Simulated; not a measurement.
# Ge2LaOs2, a composed functional: a self-consistent calculation at fixed positions

Program: an electronic-structure code (development build), plane waves with its own PAW datasets. The cell is a known structure type with other elements put in, then strained and with its atoms displaced. It was generated, and needn't be a real material.

## Input

Lengths are in Å, energies in eV and positions fractional. Keys for the starting density, mixing and convergence are left out.

```yaml
crystal:
  lattice:
    - [0.016197, 4.196199, -0.019004]
    - [4.238653, 0.016197, 0.030136]
    - [2.092267, 2.12837, -4.934705]
  atoms:
    - { symbol: Ge, position: [0.390421, 0.391243, 0.276871] }
    - { symbol: Ge, position: [0.58064, 0.562674, 0.778324] }
    - { symbol: La, position: [0.967712, 0.992799, 0.036368] }
    - { symbol: Os, position: [0.819505, 0.264514, 0.464703] }
    - { symbol: Os, position: [0.308277, 0.788163, 0.487992] }
kpoints:
  mp_grid: { grid: [5, 5, 4], shift: [0.5, 0.5, 0.5] }
magnetization:
  spin_polarized: false
scf:
  occupations: { method: gaussian, width: 0.087 }
  lower_state_search: "off"
hamiltonian:
  pseudopotentials: { kind: paw }
  xc: { exchange: slater, correlation: lda }
basis:
  ecutwfc: 420
```

## Result

- Free energy: -36744.9466 eV per cell, -7348.9893 eV per atom (its zero depends on the PAW datasets)
- Energy extrapolated to zero smearing: -36744.9404 eV per cell
- Valence electrons: 71
- k-points at the start of the run: 50
- Spin: not polarised

Electrons near each atom are the smooth valence density's integral over a sphere (radii in Å: Ge 1.40, La 1.40, Os 1.40). The spheres may overlap, only waves up to 11 Å⁻¹ are summed, and the values aren't ionic charges.

| Atom | Electrons |
|---|---|
| Ge 1 | 14.14 |
| Ge 2 | 13.45 |
| La 3 | 8.39 |
| Os 4 | 15.18 |
| Os 5 | 15.17 |

Long-wave Fourier components of the smooth valence density, as its integral over the cell times exp(-iG·r), in electrons:

| h k l | d, Å | Re | Im |
|---|---|---|---|
| 0 0 1 | 4.940 | -18.2 | -5.54 |
| 0 1 0 | 3.915 | -11.2 | -2.73 |
| 0 1 1 | 3.875 | -8.95 | -0.69 |
| 1 0 1 | 3.875 | -5.71 | 0.67 |
| 1 0 0 | 3.849 | -11.6 | -0.75 |
| 1 1 1 | 2.994 | 5.05 | 8.62 |
| 1 -1 0 | 2.970 | 5.64 | 3.84 |
| 0 1 -1 | 2.619 | 11.6 | 3.63 |
| 1 0 2 | 2.602 | 15.3 | -4.26 |
| 0 1 2 | 2.583 | 20.8 | -3.76 |
| 1 0 -1 | 2.579 | 10.8 | 4.69 |
| 1 -1 1 | 2.564 | 19.1 | -1.82 |
| 1 1 0 | 2.564 | 22.7 | -5.72 |
| 1 1 2 | 2.556 | 9.98 | -3.81 |

This state isn't known to be the ground state.
